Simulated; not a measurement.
# Ni5Gd, PBE +U: a self-consistent calculation at fixed positions

Program: an electronic-structure code (development build), plane waves with its own PAW datasets. The cell is a known structure type with other elements put in, at an estimated volume. It was generated, and needn't be a real material.

## Input

Lengths are in Å, energies in eV and positions fractional. Keys for the starting density, mixing and convergence are left out.

```yaml
crystal:
  lattice:
    - [5.00167455, 0.0, 0.0]
    - [-2.50083727, 4.33157956, 0.0]
    - [0.0, 0.0, 4.05325777]
  atoms:
    - { symbol: Ni, position: [0.5, 0.0, 0.5], spin: 2.0 }
    - { symbol: Ni, position: [0.5, 0.5, 0.5], spin: -2.0 }
    - { symbol: Ni, position: [0.0, 0.5, 0.5], spin: 2.0 }
    - { symbol: Ni, position: [0.3333, 0.6667, 0.0], spin: -2.0 }
    - { symbol: Ni, position: [0.6666, 0.3333, 0.0], spin: 2.0 }
    - { symbol: Gd, position: [0.0, 0.0, 0.0], spin: -7.0 }
kpoints:
  mp_grid: { grid: [4, 4, 5], shift: [0.0, 0.0, 0.5] }
magnetization:
  spin_polarized: true
scf:
  occupations: { method: fermi_dirac, width: 0.0788 }
hamiltonian:
  pseudopotentials: { kind: paw }
  xc: pbe
  hubbard:
    projectors: all-electron-ortho-atomic
    sites:
      - { species: Gd, l: f, u_eff: 2.17 }
      - { species: Ni, l: d, u_eff: 3.23 }
basis:
  ecutwfc: 420
```

## Result

- Free energy: -38525.0014 eV per cell, -6420.8336 eV per atom (its zero depends on the PAW datasets)
- Energy extrapolated to zero smearing: -38524.9704 eV per cell
- Valence electrons: 108
- k-points at the start of the run: 30
- Spin: collinear
- Total spin moment of the cell: about -5.1 μB

Electrons near each atom are the smooth valence density's integral over a sphere (radii in Å: Ni 1.38, Gd 1.40). The spheres may overlap, only waves up to 11 Å⁻¹ are summed, and the values aren't ionic charges. The spin moments are the program's own, from other spheres that don't overlap.

| Atom | Electrons | Spin moment, μB |
|---|---|---|
| Ni 1 | 17.80 | 0.65 |
| Ni 2 | 17.80 | 0.65 |
| Ni 3 | 17.80 | 0.65 |
| Ni 4 | 17.80 | 0.24 |
| Ni 5 | 17.80 | 0.24 |
| Gd 6 | 15.66 | -7.07 |

Long-wave Fourier components of the smooth valence density, as its integral over the cell times exp(-iG·r), in electrons:

| h k l | d, Å | Re | Im |
|---|---|---|---|
| 0 1 0 | 4.332 | -18.0 | 0.00 |
| 1 0 0 | 4.332 | -18.0 | 0.00 |
| 1 -1 0 | 4.332 | -18.0 | 0.00 |
| 0 0 1 | 4.053 | -2.35 | 0.00 |
| 0 1 1 | 2.960 | 10.2 | 0.00 |
| 0 1 -1 | 2.960 | 10.2 | 0.00 |
| 1 0 1 | 2.960 | 10.2 | 0.00 |
| 1 0 -1 | 2.960 | 10.2 | 0.00 |
| 1 -1 1 | 2.960 | 10.2 | 0.00 |
| 1 -1 -1 | 2.960 | 10.2 | 0.00 |
| 1 1 0 | 2.501 | 20.9 | 0.01 |
| 1 -2 0 | 2.501 | 20.9 | 0.01 |
| 2 -1 0 | 2.501 | 20.9 | 0.02 |
| 0 2 0 | 2.166 | 29.5 | 0.00 |

A later search on this cell and these settings reached a state 2.7 meV per atom lower, so the state above isn't the ground state.
